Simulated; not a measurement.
# Mn2O8Co4, r2SCAN: a self-consistent calculation at fixed positions

Program: an electronic-structure code (development build), plane waves with its own PAW datasets. The cell is a known structure type with other elements put in, at an estimated volume. It was generated, and needn't be a real material.

## Input

Lengths are in Å, energies in eV and positions fractional. Keys for the starting density, mixing and convergence are left out.

```yaml
crystal:
  lattice:
    - [0.0, 4.08588843, 4.08588843]
    - [4.08588843, 0.0, 4.08588843]
    - [4.08588843, 4.08588843, 0.0]
  atoms:
    - { symbol: Mn, position: [0.0, 0.0, 0.0] }
    - { symbol: Mn, position: [0.25, 0.25, 0.25] }
    - { symbol: O, position: [0.382, 0.382, 0.382] }
    - { symbol: O, position: [0.396, 0.868, 0.868] }
    - { symbol: O, position: [0.382, 0.382, 0.854] }
    - { symbol: O, position: [0.868, 0.396, 0.868] }
    - { symbol: O, position: [0.854, 0.382, 0.382] }
    - { symbol: O, position: [0.868, 0.868, 0.868] }
    - { symbol: O, position: [0.382, 0.854, 0.382] }
    - { symbol: O, position: [0.868, 0.868, 0.396] }
    - { symbol: Co, position: [0.625, 0.625, 0.625] }
    - { symbol: Co, position: [0.125, 0.625, 0.625] }
    - { symbol: Co, position: [0.625, 0.625, 0.125] }
    - { symbol: Co, position: [0.625, 0.125, 0.625] }
kpoints:
  mp_grid: { grid: [4, 4, 4], shift: [0.0, 0.0, 0.0] }
magnetization:
  spin_polarized: false
scf:
  occupations: { method: gaussian, width: 0.0148 }
  lower_state_search: "off"
hamiltonian:
  pseudopotentials: { kind: paw }
  xc: r2scan
basis:
  ecutwfc: 500
```

## Result

- Free energy: -32878.1005 eV per cell, -2348.4358 eV per atom (its zero depends on the PAW datasets)
- Energy extrapolated to zero smearing: -32878.0994 eV per cell
- Valence electrons: 146
- k-points at the start of the run: 8
- Spin: not polarised

Electrons near each atom are the smooth valence density's integral over a sphere (radii in Å: Mn 1.40, O 0.95, Co 1.39). The spheres may overlap, only waves up to 11 Å⁻¹ are summed, and the values aren't ionic charges.

| Atom | Electrons |
|---|---|
| Mn 1 | 15.43 |
| Mn 2 | 15.43 |
| O 3 | 5.72 |
| O 4 | 5.72 |
| O 5 | 5.72 |
| O 6 | 5.72 |
| O 7 | 5.72 |
| O 8 | 5.72 |
| O 9 | 5.72 |
| O 10 | 5.72 |
| Co 11 | 17.28 |
| Co 12 | 17.28 |
| Co 13 | 17.28 |
| Co 14 | 17.28 |

Long-wave Fourier components of the smooth valence density, as its integral over the cell times exp(-iG·r), in electrons:

| h k l | d, Å | Re | Im |
|---|---|---|---|
| 0 0 1 | 4.718 | -10.3 | 10.3 |
| 0 1 0 | 4.718 | -10.3 | 10.3 |
| 1 0 0 | 4.718 | -10.3 | 10.3 |
| 1 1 1 | 4.718 | -10.3 | -10.3 |
| 0 1 -1 | 2.889 | 20.4 | 0.00 |
| 1 0 -1 | 2.889 | 20.4 | 0.00 |
| 1 1 2 | 2.889 | 20.4 | 0.00 |
| 1 2 1 | 2.889 | 20.4 | 0.00 |
| 1 -1 0 | 2.889 | 20.4 | 0.00 |
| 2 1 1 | 2.889 | 20.4 | 0.00 |
| 0 1 2 | 2.464 | 24.5 | 24.5 |
| 0 2 1 | 2.464 | 24.5 | 24.5 |
| 1 0 2 | 2.464 | 24.5 | 24.5 |
| 1 1 -1 | 2.464 | 24.5 | -24.5 |

This state isn't known to be the ground state.
